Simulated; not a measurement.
# S8CuFeCr4, LDA: a self-consistent calculation at fixed positions

Program: an electronic-structure code (development build), plane waves with its own PAW datasets. The cell is disordered. It was generated, and needn't be a real material.

## Input

Lengths are in Å, energies in eV and positions fractional. Keys for the starting density, mixing and convergence are left out.

```yaml
crystal:
  lattice:
    - [6.069865, -0.419494, -1.989191]
    - [1.058259, 7.073888, -0.576384]
    - [0.703103, -0.716085, 6.0824]
  atoms:
    - { symbol: S, position: [0.541424, 0.859301, 0.432966] }
    - { symbol: S, position: [0.680173, 0.242544, 0.189109] }
    - { symbol: S, position: [0.850628, 0.708884, 0.828108] }
    - { symbol: S, position: [0.346785, 0.615173, 0.543851] }
    - { symbol: S, position: [0.68867, 0.085733, 0.774034] }
    - { symbol: S, position: [0.910991, 0.358126, 0.95829] }
    - { symbol: S, position: [0.283329, 0.218122, 0.077527] }
    - { symbol: S, position: [0.696744, 0.415345, 0.584901] }
    - { symbol: Cu, position: [0.503066, 0.874798, 0.994957] }
    - { symbol: Fe, position: [0.226419, 0.599718, 0.078794] }
    - { symbol: Cr, position: [0.096538, 0.965952, 0.711695] }
    - { symbol: Cr, position: [0.912641, 0.635748, 0.388154] }
    - { symbol: Cr, position: [0.021285, 0.976169, 0.218622] }
    - { symbol: Cr, position: [0.322809, 0.234404, 0.5341] }
kpoints:
  mp_grid: { grid: [3, 3, 3], shift: [0.5, 0.5, 0.0] }
magnetization:
  spin_polarized: false
scf:
  occupations: { method: fermi_dirac }
  lower_state_search: "off"
hamiltonian:
  pseudopotentials: { kind: paw }
  xc: lda
basis:
  ecutwfc: 420
```

## Result

- Free energy: -31205.8993 eV per cell, -2228.9928 eV per atom (its zero depends on the PAW datasets)
- Energy extrapolated to zero smearing: -31205.4063 eV per cell
- Valence electrons: 139
- k-points at the start of the run: 14
- Spin: not polarised

Electrons near each atom are the smooth valence density's integral over a sphere (radii in Å: S 1.32, Cu 1.40, Fe 1.40, Cr 1.40). The spheres may overlap, only waves up to 11 Å⁻¹ are summed, and the values aren't ionic charges.

| Atom | Electrons |
|---|---|
| S 1 | 5.05 |
| S 2 | 5.09 |
| S 3 | 5.09 |
| S 4 | 5.07 |
| S 5 | 5.15 |
| S 6 | 5.12 |
| S 7 | 5.11 |
| S 8 | 5.14 |
| Cu 9 | 18.13 |
| Fe 10 | 15.04 |
| Cr 11 | 12.78 |
| Cr 12 | 12.78 |
| Cr 13 | 12.75 |
| Cr 14 | 12.76 |

Long-wave Fourier components of the smooth valence density, as its integral over the cell times exp(-iG·r), in electrons:

| h k l | d, Å | Re | Im |
|---|---|---|---|
| 0 1 0 | 7.046 | 14.8 | 16.0 |
| 1 0 0 | 6.269 | 5.31 | -15.0 |
| 0 0 1 | 5.972 | 8.65 | -6.51 |
| 0 1 -1 | 4.969 | 2.38 | 4.49 |
| 1 1 0 | 4.852 | -5.79 | 3.22 |
| 1 0 -1 | 4.765 | -5.47 | 3.31 |
| 1 -1 0 | 4.531 | -2.07 | -5.98 |
| 1 1 -1 | 4.328 | -5.45 | -4.91 |
| 0 1 1 | 4.231 | 14.0 | 20.8 |
| 1 0 1 | 3.986 | -9.56 | -10.6 |
| 1 -1 -1 | 3.652 | -27.6 | 25.0 |
| 1 -1 1 | 3.569 | -21.1 | 32.5 |
| 0 2 0 | 3.523 | 4.62 | -1.19 |
| 1 1 1 | 3.378 | 12.9 | -4.56 |

This state isn't known to be the ground state.
